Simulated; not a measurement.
# Bi4Fe4O12, PBE +U: a self-consistent calculation at fixed positions

Program: an electronic-structure code (development build), plane waves with its own PAW datasets. The cell matches entry 2102914 of the Crystallography Open Database, at 1.020 times its volume per atom.

## Input

Lengths are in Å, energies in eV and positions fractional. Keys for the starting density, mixing and convergence are left out.

```yaml
crystal:
  lattice:
    - [2.81793416, -1.62692942, 9.35446925]
    - [-2.81793416, 1.62693949, 4.67723463]
    - [2.81793416, 4.8808084, 0.0]
  atoms:
    - { symbol: Bi, position: [0.0, 0.0, 0.0] }
    - { symbol: Bi, position: [0.5, 0.0, 0.5] }
    - { symbol: Bi, position: [0.0, 0.5, 0.5] }
    - { symbol: Bi, position: [0.5, 0.5, 0.0] }
    - { symbol: Fe, position: [0.22155, 0.22155, 0.0], spin: 4.0 }
    - { symbol: Fe, position: [0.72155, 0.22155, 0.5], spin: -4.0 }
    - { symbol: Fe, position: [0.22155, 0.72155, 0.5], spin: 4.0 }
    - { symbol: Fe, position: [0.72155, 0.72155, 0.0], spin: -4.0 }
    - { symbol: O, position: [0.16894, 0.52229, 0.23305] }
    - { symbol: O, position: [0.66894, 0.52229, 0.73305] }
    - { symbol: O, position: [0.22909, 0.40199, 0.7068] }
    - { symbol: O, position: [0.72909, 0.40199, 0.2068] }
    - { symbol: O, position: [0.46214, 0.93589, 0.06015] }
    - { symbol: O, position: [0.96214, 0.93589, 0.56015] }
    - { symbol: O, position: [0.16894, 0.02229, 0.26695] }
    - { symbol: O, position: [0.66894, 0.02229, 0.76695] }
    - { symbol: O, position: [0.22909, 0.90199, 0.7932] }
    - { symbol: O, position: [0.72909, 0.90199, 0.2932] }
    - { symbol: O, position: [0.46214, 0.43589, 0.43985] }
    - { symbol: O, position: [0.96214, 0.43589, 0.93985] }
kpoints:
  mp_grid: { grid: [3, 4, 3], shift: [0.5, 0.0, 0.5] }
magnetization:
  spin_polarized: true
scf:
  occupations: { method: fermi_dirac }
hamiltonian:
  pseudopotentials: { kind: paw }
  xc: pbe
  hubbard:
    projectors: all-electron-ortho-atomic
    sites: [{ species: Fe, l: d, u_eff: 1.33 }]
basis:
  ecutwfc: 420
```

## Result

- Free energy: -74309.5049 eV per cell, -3715.4752 eV per atom (its zero depends on the PAW datasets)
- Energy extrapolated to zero smearing: -74309.5042 eV per cell
- Valence electrons: 196
- k-points at the start of the run: 19 (the crystal's symmetry wasn't imposed)
- Spin: collinear
- Total spin moment of the cell: about 0.0 μB

Electrons near each atom are the smooth valence density's integral over a sphere (radii in Å: Bi 1.40, Fe 1.40, O 0.95). The spheres may overlap, only waves up to 11 Å⁻¹ are summed, and the values aren't ionic charges. The spin moments are the program's own, from other spheres that don't overlap.

| Atom | Electrons | Spin moment, μB |
|---|---|---|
| Bi 1 | 12.60 | 0.00 |
| Bi 2 | 12.60 | 0.00 |
| Bi 3 | 12.60 | 0.00 |
| Bi 4 | 12.60 | 0.00 |
| Fe 5 | 15.76 | -3.65 |
| Fe 6 | 15.76 | -3.65 |
| Fe 7 | 15.76 | 3.65 |
| Fe 8 | 15.76 | 3.65 |
| O 9 | 5.65 | -0.06 |
| O 10 | 5.65 | -0.06 |
| O 11 | 5.65 | -0.06 |
| O 12 | 5.65 | -0.06 |
| O 13 | 5.65 | -0.06 |
| O 14 | 5.65 | -0.06 |
| O 15 | 5.65 | 0.06 |
| O 16 | 5.65 | 0.06 |
| O 17 | 5.65 | 0.06 |
| O 18 | 5.65 | 0.06 |
| O 19 | 5.65 | 0.06 |
| O 20 | 5.65 | 0.06 |

Long-wave Fourier components of the smooth valence density, as its integral over the cell times exp(-iG·r), in electrons:

| h k l | d, Å | Re | Im |
|---|---|---|---|
| 1 1 1 | 4.007 | -20.4 | -31.3 |
| 1 1 -1 | 4.007 | -20.4 | -31.3 |
| 2 0 0 | 4.007 | -20.4 | -31.3 |
| 2 2 0 | 2.849 | 53.3 | 16.4 |
| 3 1 1 | 2.849 | 53.3 | 16.4 |
| 3 1 -1 | 2.849 | 53.3 | 16.4 |
| 0 0 2 | 2.818 | 53.4 | 0.00 |
| 1 -1 -1 | 2.818 | 53.4 | 0.00 |
| 1 -1 1 | 2.818 | 53.4 | 0.00 |
| 1 2 1 | 2.414 | -16.5 | 13.6 |
| 2 1 2 | 2.414 | 16.5 | -13.6 |
| 2 1 -2 | 2.414 | -16.5 | 13.6 |
| 3 0 -1 | 2.414 | 16.5 | -13.6 |
| 1 2 -1 | 2.414 | 16.5 | -13.6 |

This state isn't known to be the ground state.
